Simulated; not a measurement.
# Sm2H2Br2, PBE +U with spin-orbit coupling: a self-consistent calculation at fixed positions

Program: an electronic-structure code (development build), plane waves with its own PAW datasets. The cell is a known structure type with other elements put in, at an estimated volume. It was generated, and needn't be a real material.

## Input

Lengths are in Å, energies in eV and positions fractional. Keys for the starting density, mixing and convergence are left out.

```yaml
crystal:
  lattice:
    - [4.177153, 0.0, 0.0]
    - [0.0, 4.177153, 0.0]
    - [0.0, 0.0, 7.15831]
  atoms:
    - { symbol: Sm, position: [0.0, 0.5, 0.155] }
    - { symbol: Sm, position: [0.5, 0.0, 0.845] }
    - { symbol: H, position: [0.0, 0.0, 0.0] }
    - { symbol: H, position: [0.5, 0.5, 0.0] }
    - { symbol: Br, position: [0.0, 0.5, 0.68] }
    - { symbol: Br, position: [0.5, 0.0, 0.32] }
kpoints:
  mp_grid: { grid: [4, 4, 3], shift: [0.5, 0.5, 0.0] }
magnetization:
  noncollinear: true
  spin_orbit: true
scf:
  occupations: { method: fermi_dirac }
hamiltonian:
  pseudopotentials: { kind: paw_fr }
  xc: pbe
  hubbard:
    projectors: all-electron-ortho-atomic
    sites: [{ species: Sm, l: f, u_eff: 3.39 }]
basis:
  ecutwfc: 420
```

## Result

- Free energy: -22103.6628 eV per cell, -3683.9438 eV per atom (its zero depends on the PAW datasets)
- Energy extrapolated to zero smearing: -22103.6598 eV per cell
- Valence electrons: 48
- k-points at the start of the run: 6
- Spin: spinor wavefunctions, with every site's spin moment under 0.01 μB

Electrons near each atom are the smooth valence density's integral over a sphere (radii in Å: Sm 1.40, H 0.66, Br 1.40). The spheres may overlap, only waves up to 11 Å⁻¹ are summed, and the values aren't ionic charges.

| Atom | Electrons |
|---|---|
| Sm 1 | 13.78 |
| Sm 2 | 13.78 |
| H 3 | 0.68 |
| H 4 | 0.68 |
| Br 5 | 6.12 |
| Br 6 | 6.12 |

Eigenvalues of the Hubbard occupation matrices (spin and orbital together):

- Sm 1 4f: 0.00 0.00 0.00 0.00 0.01 0.01 0.01 0.01 0.98 0.98 0.98 0.98 0.99 0.99
- Sm 2 4f: 0.00 0.00 0.00 0.00 0.01 0.01 0.01 0.01 0.98 0.98 0.98 0.98 0.99 0.99

Long-wave Fourier components of the smooth valence density, as its integral over the cell times exp(-iG·r), in electrons:

| h k l | d, Å | Re | Im |
|---|---|---|---|
| 0 0 1 | 7.158 | 12.6 | 0.00 |
| 0 1 1 | 3.608 | 0.00 | 10.0 |
| 0 1 -1 | 3.608 | 0.00 | -10.0 |
| 1 0 1 | 3.608 | 0.00 | -10.0 |
| 1 0 -1 | 3.608 | 0.00 | 10.0 |
| 0 0 2 | 3.579 | -10.5 | 0.00 |
| 1 1 0 | 2.954 | -21.3 | 0.00 |
| 1 -1 0 | 2.954 | -21.3 | 0.00 |
| 1 1 1 | 2.730 | -5.57 | 0.00 |
| 1 1 -1 | 2.730 | -5.57 | 0.00 |
| 1 -1 1 | 2.730 | -5.57 | 0.00 |
| 1 -1 -1 | 2.730 | -5.57 | 0.00 |
| 0 1 2 | 2.718 | 0.00 | 18.5 |
| 0 1 -2 | 2.718 | 0.00 | -18.5 |

A later search on this cell and these settings reached a state 1410 meV per atom lower, so the state above isn't the ground state. An open f shell has many self-consistent states, and a run often ends in a higher one.
